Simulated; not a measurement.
# O2Sc, a composed functional: a self-consistent calculation at fixed positions

Program: an electronic-structure code (development build), plane waves with its own PAW datasets. The system is an isolated atom, molecule or cluster in a periodic box.

## Input

Lengths are in Å, energies in eV and positions fractional. Keys for the starting density, mixing and convergence are left out.

```yaml
crystal:
  lattice:
    - [12.827727, 0.0, 0.0]
    - [0.0, 12.263247, 0.0]
    - [0.0, 0.0, 11.958313]
  atoms:
    - { symbol: O, position: [0.585126458, 0.470270419, 0.453556291] }
    - { symbol: Sc, position: [0.428009637, 0.433970246, 0.445036368] }
    - { symbol: O, position: [0.414873542, 0.566029754, 0.554963632] }
kpoints:
  mp_grid: { grid: [1, 1, 1], shift: [0.0, 0.0, 0.0] }
magnetization:
  spin_polarized: true
scf:
  occupations: { method: fermi_dirac }
hamiltonian:
  pseudopotentials: { kind: paw }
  xc: { exchange: r2scan, correlation: pbe }
basis:
  ecutwfc: 500
```

## Result

- Free energy: -3272.2867 eV per cell, -1090.7622 eV per atom (its zero depends on the PAW datasets)
- Energy extrapolated to zero smearing: -3272.2865 eV per cell
- Valence electrons: 23
- k-points at the start of the run: 1
- Spin: collinear
- Total spin moment of the cell: about 1.0 μB

Electrons near each atom are the smooth valence density's integral over a sphere (radii in Å: O 0.95, Sc 1.40). The spheres may overlap, only waves up to 11 Å⁻¹ are summed, and the values aren't ionic charges. The spin moments are the program's own, from other spheres that don't overlap.

| Atom | Electrons | Spin moment, μB |
|---|---|---|
| O 1 | 5.40 | 0.58 |
| Sc 2 | 9.54 | -0.20 |
| O 3 | 5.38 | 0.67 |

Long-wave Fourier components of the smooth valence density, as its integral over the cell times exp(-iG·r), in electrons:

| h k l | d, Å | Re | Im |
|---|---|---|---|
| 1 0 0 | 12.828 | -19.7 | -4.07 |
| 0 1 0 | 12.263 | -21.0 | -2.37 |
| 0 0 1 | 11.958 | -21.2 | -2.85 |
| 1 1 0 | 8.864 | 18.3 | 5.58 |
| 1 -1 0 | 8.864 | 17.6 | 1.30 |
| 1 0 1 | 8.747 | 18.8 | 6.23 |
| 1 0 -1 | 8.747 | 17.4 | 1.17 |
| 0 1 1 | 8.562 | 16.9 | 4.84 |
| 0 1 -1 | 8.562 | 21.7 | -0.46 |
| 1 1 1 | 7.121 | -15.5 | -6.69 |
| 1 1 -1 | 7.121 | -18.2 | -3.52 |
| 1 -1 1 | 7.121 | -19.0 | -4.26 |
| 1 -1 -1 | 7.121 | -13.4 | 1.97 |
| 2 0 0 | 6.414 | 11.3 | 6.80 |

This state isn't known to be the ground state.
